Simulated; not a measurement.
# La2F6, PBE: a self-consistent calculation at fixed positions

Program: an electronic-structure code (development build), plane waves with its own PAW datasets. The cell is a known structure type with other elements put in, at an estimated volume. It was generated, and needn't be a real material.

## Input

Lengths are in Å, energies in eV and positions fractional. Keys for the starting density, mixing and convergence are left out.

```yaml
crystal:
  lattice:
    - [2.709908, 4.693688, 0.0]
    - [-2.709908, 4.693688, 0.0]
    - [0.0, -3.129126, 5.10675]
  atoms:
    - { symbol: La, position: [0.0, 0.0, 0.0] }
    - { symbol: La, position: [0.5, 0.5, 0.5] }
    - { symbol: F, position: [0.8809, 0.25, 0.75] }
    - { symbol: F, position: [0.6191, 0.8809, 0.75] }
    - { symbol: F, position: [0.25, 0.6191, 0.75] }
    - { symbol: F, position: [0.1191, 0.75, 0.25] }
    - { symbol: F, position: [0.3809, 0.1191, 0.25] }
    - { symbol: F, position: [0.75, 0.3809, 0.25] }
kpoints:
  mp_grid: { grid: [4, 4, 4], shift: [0.0, 0.0, 0.0] }
magnetization:
  spin_polarized: false
scf:
  occupations: { method: fermi_dirac }
  lower_state_search: "off"
hamiltonian:
  pseudopotentials: { kind: paw }
  xc: pbe
basis:
  ecutwfc: 420
```

## Result

- Free energy: -17362.4346 eV per cell, -2170.3043 eV per atom (its zero depends on the PAW datasets)
- Energy extrapolated to zero smearing: -17362.4346 eV per cell
- Valence electrons: 64
- k-points at the start of the run: 13
- Spin: not polarised

Electrons near each atom are the smooth valence density's integral over a sphere (radii in Å: La 1.40, F 0.96). The spheres may overlap, only waves up to 11 Å⁻¹ are summed, and the values aren't ionic charges.

| Atom | Electrons |
|---|---|
| La 1 | 8.76 |
| La 2 | 8.76 |
| F 3 | 6.81 |
| F 4 | 6.81 |
| F 5 | 6.81 |
| F 6 | 6.81 |
| F 7 | 6.81 |
| F 8 | 6.81 |

Long-wave Fourier components of the smooth valence density, as its integral over the cell times exp(-iG·r), in electrons:

| h k l | d, Å | Re | Im |
|---|---|---|---|
| 0 1 -1 | 4.002 | 16.5 | 0.00 |
| 1 0 -1 | 4.002 | 16.5 | 0.00 |
| 1 1 0 | 4.002 | 16.5 | 0.00 |
| 1 1 -2 | 2.967 | 4.22 | 0.00 |
| 0 1 1 | 2.967 | 4.22 | 0.00 |
| 1 0 1 | 2.967 | 4.22 | 0.00 |
| 1 2 -1 | 2.710 | -7.97 | 0.00 |
| 2 1 -1 | 2.710 | -7.97 | 0.00 |
| 1 -1 0 | 2.710 | -7.97 | 0.00 |
| 0 0 2 | 2.553 | -23.9 | 0.00 |
| 1 2 -2 | 2.394 | 23.5 | 0.00 |
| 1 -1 1 | 2.394 | -23.5 | 0.00 |
| 1 -1 -1 | 2.394 | 23.5 | 0.00 |
| 2 1 -2 | 2.394 | -23.5 | 0.00 |

This state isn't known to be the ground state.
